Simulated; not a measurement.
# Se8Cl8Hg12, r2SCAN: a self-consistent calculation at fixed positions

Program: an electronic-structure code (development build), plane waves with its own PAW datasets. The cell is a slab in vacuum. It was generated, and needn't be a real material.

## Input

Lengths are in Å, energies in eV and positions fractional. Keys for the starting density, mixing and convergence are left out.

```yaml
crystal:
  lattice:
    - [12.375773, 0.0, 0.0]
    - [0.193725, 7.861628, 0.0]
    - [0.0, 0.0, 18.116807]
  atoms:
    - { symbol: Se, position: [0.931766, 0.222958, 0.191709] }
    - { symbol: Se, position: [0.426607, 0.916297, 0.395088] }
    - { symbol: Se, position: [0.408605, 0.206685, 0.174218] }
    - { symbol: Se, position: [0.894906, 0.9098, 0.367824] }
    - { symbol: Se, position: [0.679672, 0.833205, 0.071297] }
    - { symbol: Se, position: [0.178084, 0.506192, 0.285507] }
    - { symbol: Se, position: [0.219808, 0.884744, 0.069644] }
    - { symbol: Se, position: [0.702542, 0.58159, 0.271263] }
    - { symbol: Cl, position: [0.427167, 0.70721, 0.189684] }
    - { symbol: Cl, position: [0.920275, 0.384793, 0.394498] }
    - { symbol: Cl, position: [0.168056, 0.392412, 0.069828] }
    - { symbol: Cl, position: [0.656068, 0.073718, 0.272607] }
    - { symbol: Cl, position: [0.696553, 0.349145, 0.080123] }
    - { symbol: Cl, position: [0.187775, 0.023884, 0.281075] }
    - { symbol: Cl, position: [0.954646, 0.726677, 0.174183] }
    - { symbol: Cl, position: [0.437264, 0.393063, 0.370491] }
    - { symbol: Hg, position: [0.808617, 0.006147, 0.147605] }
    - { symbol: Hg, position: [0.303098, 0.679871, 0.343716] }
    - { symbol: Hg, position: [0.059275, 0.733405, 0.006511] }
    - { symbol: Hg, position: [0.555724, 0.408801, 0.206238] }
    - { symbol: Hg, position: [0.083198, 0.090065, 0.135423] }
    - { symbol: Hg, position: [0.577316, 0.754333, 0.333402] }
    - { symbol: Hg, position: [0.536395, 0.017098, 0.113905] }
    - { symbol: Hg, position: [0.030365, 0.680122, 0.31805] }
    - { symbol: Hg, position: [0.905896, 0.403671, 0.082201] }
    - { symbol: Hg, position: [0.391433, 0.099118, 0.288663] }
    - { symbol: Hg, position: [0.207685, 0.671459, 0.162284] }
    - { symbol: Hg, position: [0.706317, 0.359383, 0.362854] }
kpoints:
  mp_grid: { grid: [2, 3, 1], shift: [0.0, 0.5, 0.0] }
magnetization:
  spin_polarized: false
scf:
  occupations: { method: gaussian, width: 0.022 }
  lower_state_search: "off"
hamiltonian:
  pseudopotentials: { kind: paw }
  xc: r2scan
basis:
  ecutwfc: 500
```

## Result

- Free energy: -218432.9767 eV per cell, -7801.1777 eV per atom (its zero depends on the PAW datasets)
- Energy extrapolated to zero smearing: -218432.9730 eV per cell
- Valence electrons: 424
- k-points at the start of the run: 4
- Spin: not polarised

Electrons near each atom are the smooth valence density's integral over a sphere (radii in Å: Se 1.40, Cl 1.28, Hg 1.40). The spheres may overlap, only waves up to 11 Å⁻¹ are summed, and the values aren't ionic charges.

| Atom | Electrons |
|---|---|
| Se 1 | 15.22 |
| Se 2 | 15.11 |
| Se 3 | 15.38 |
| Se 4 | 14.68 |
| Se 5 | 15.03 |
| Se 6 | 15.29 |
| Se 7 | 15.07 |
| Se 8 | 15.21 |
| Cl 9 | 6.20 |
| Cl 10 | 6.10 |
| Cl 11 | 6.16 |
| Cl 12 | 6.18 |
| Cl 13 | 6.16 |
| Cl 14 | 6.20 |
| Cl 15 | 6.18 |
| Cl 16 | 6.18 |
| Hg 17 | 18.61 |
| Hg 18 | 18.64 |
| Hg 19 | 18.46 |
| Hg 20 | 18.55 |
| Hg 21 | 18.62 |
| Hg 22 | 18.69 |
| Hg 23 | 18.69 |
| Hg 24 | 18.64 |
| Hg 25 | 18.47 |
| Hg 26 | 18.82 |
| Hg 27 | 18.62 |
| Hg 28 | 18.45 |

Long-wave Fourier components of the smooth valence density, as its integral over the cell times exp(-iG·r), in electrons:

| h k l | d, Å | Re | Im |
|---|---|---|---|
| 0 0 1 | 18.117 | 63.7 | -311 |
| 1 0 0 | 12.372 | -0.82 | -2.28 |
| 1 0 1 | 10.217 | 38.2 | 16.0 |
| 1 0 -1 | 10.217 | 41.8 | -21.3 |
| 0 0 2 | 9.058 | -88.3 | -33.3 |
| 0 1 0 | 7.862 | 12.9 | 36.8 |
| 1 0 2 | 7.309 | 39.0 | -21.9 |
| 1 0 -2 | 7.309 | 32.7 | 36.5 |
| 0 1 1 | 7.212 | 38.1 | -10.5 |
| 0 1 -1 | 7.212 | 10.9 | -3.18 |
| 1 1 0 | 6.711 | 15.6 | 10.7 |
| 1 -1 0 | 6.563 | -56.6 | -20.5 |
| 1 1 1 | 6.293 | 3.57 | -0.09 |
| 1 1 -1 | 6.293 | -8.86 | 27.2 |

This state isn't known to be the ground state.
